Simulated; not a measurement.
# CaAl2Si4Ir2Lu2, r2SCAN: a self-consistent calculation at fixed positions

Program: an electronic-structure code (development build), plane waves with its own PAW datasets. The cell is a stack of two films. It was generated, and needn't be a real material.

## Input

Lengths are in Å, energies in eV and positions fractional. Keys for the starting density, mixing and convergence are left out.

```yaml
crystal:
  lattice:
    - [4.061721, 0.001865, -0.04387]
    - [2.032472, 3.545611, -0.023893]
    - [-0.157949, -0.00814, 14.707057]
  atoms:
    - { symbol: Ca, position: [0.762946, 0.308002, 0.400612] }
    - { symbol: Al, position: [0.060305, 0.635834, 0.244195] }
    - { symbol: Al, position: [0.38631, 0.994104, 0.120638] }
    - { symbol: Si, position: [0.153432, 0.580426, 0.057666] }
    - { symbol: Si, position: [0.439566, 0.987992, 0.280288] }
    - { symbol: Si, position: [0.49953, 0.139806, 0.933616] }
    - { symbol: Si, position: [0.930118, 0.40548, 0.688331] }
    - { symbol: Ir, position: [0.535104, 0.182277, 0.687922] }
    - { symbol: Ir, position: [0.950536, 0.394046, 0.923232] }
    - { symbol: Lu, position: [0.202368, 0.786569, 0.58437] }
    - { symbol: Lu, position: [0.1856, 0.818588, 0.811064] }
kpoints:
  mp_grid: { grid: [5, 5, 2], shift: [0.5, 0.0, 0.5] }
magnetization:
  spin_polarized: false
scf:
  occupations: { method: fermi_dirac }
  lower_state_search: "off"
hamiltonian:
  pseudopotentials: { kind: paw }
  xc: r2scan
basis:
  ecutwfc: 500
```

## Result

- Free energy: -58844.2789 eV per cell, -5349.4799 eV per atom (its zero depends on the PAW datasets)
- Energy extrapolated to zero smearing: -58844.1687 eV per cell
- Valence electrons: 116
- k-points at the start of the run: 25
- Spin: not polarised

Electrons near each atom are the smooth valence density's integral over a sphere (radii in Å: Ca 1.40, Al 1.40, Si 1.40, Ir 1.40, Lu 1.40). The spheres may overlap, only waves up to 11 Å⁻¹ are summed, and the values aren't ionic charges.

| Atom | Electrons |
|---|---|
| Ca 1 | 8.47 |
| Al 2 | 2.30 |
| Al 3 | 2.34 |
| Si 4 | 3.63 |
| Si 5 | 3.73 |
| Si 6 | 4.62 |
| Si 7 | 4.37 |
| Ir 8 | 16.60 |
| Ir 9 | 16.64 |
| Lu 10 | 23.05 |
| Lu 11 | 23.11 |

Long-wave Fourier components of the smooth valence density, as its integral over the cell times exp(-iG·r), in electrons:

| h k l | d, Å | Re | Im |
|---|---|---|---|
| 0 0 1 | 14.704 | -4.38 | 47.8 |
| 0 0 2 | 7.352 | -7.73 | 2.75 |
| 0 0 3 | 4.902 | 2.30 | 15.2 |
| 0 0 4 | 3.676 | -17.5 | -7.98 |
| 0 1 0 | 3.545 | 5.81 | 11.1 |
| 1 1 0 | 3.525 | 29.8 | 0.77 |
| 1 0 0 | 3.522 | 12.5 | -25.1 |
| 0 1 -1 | 3.447 | 4.74 | -15.8 |
| 0 1 1 | 3.445 | -21.2 | 1.99 |
| 1 1 -1 | 3.443 | -12.4 | -28.3 |
| 1 0 -1 | 3.440 | -12.0 | -1.43 |
| 1 1 1 | 3.413 | -25.6 | 10.2 |
| 1 0 1 | 3.412 | 32.3 | 9.73 |
| 1 1 -2 | 3.203 | -20.9 | -8.37 |

This state isn't known to be the ground state.
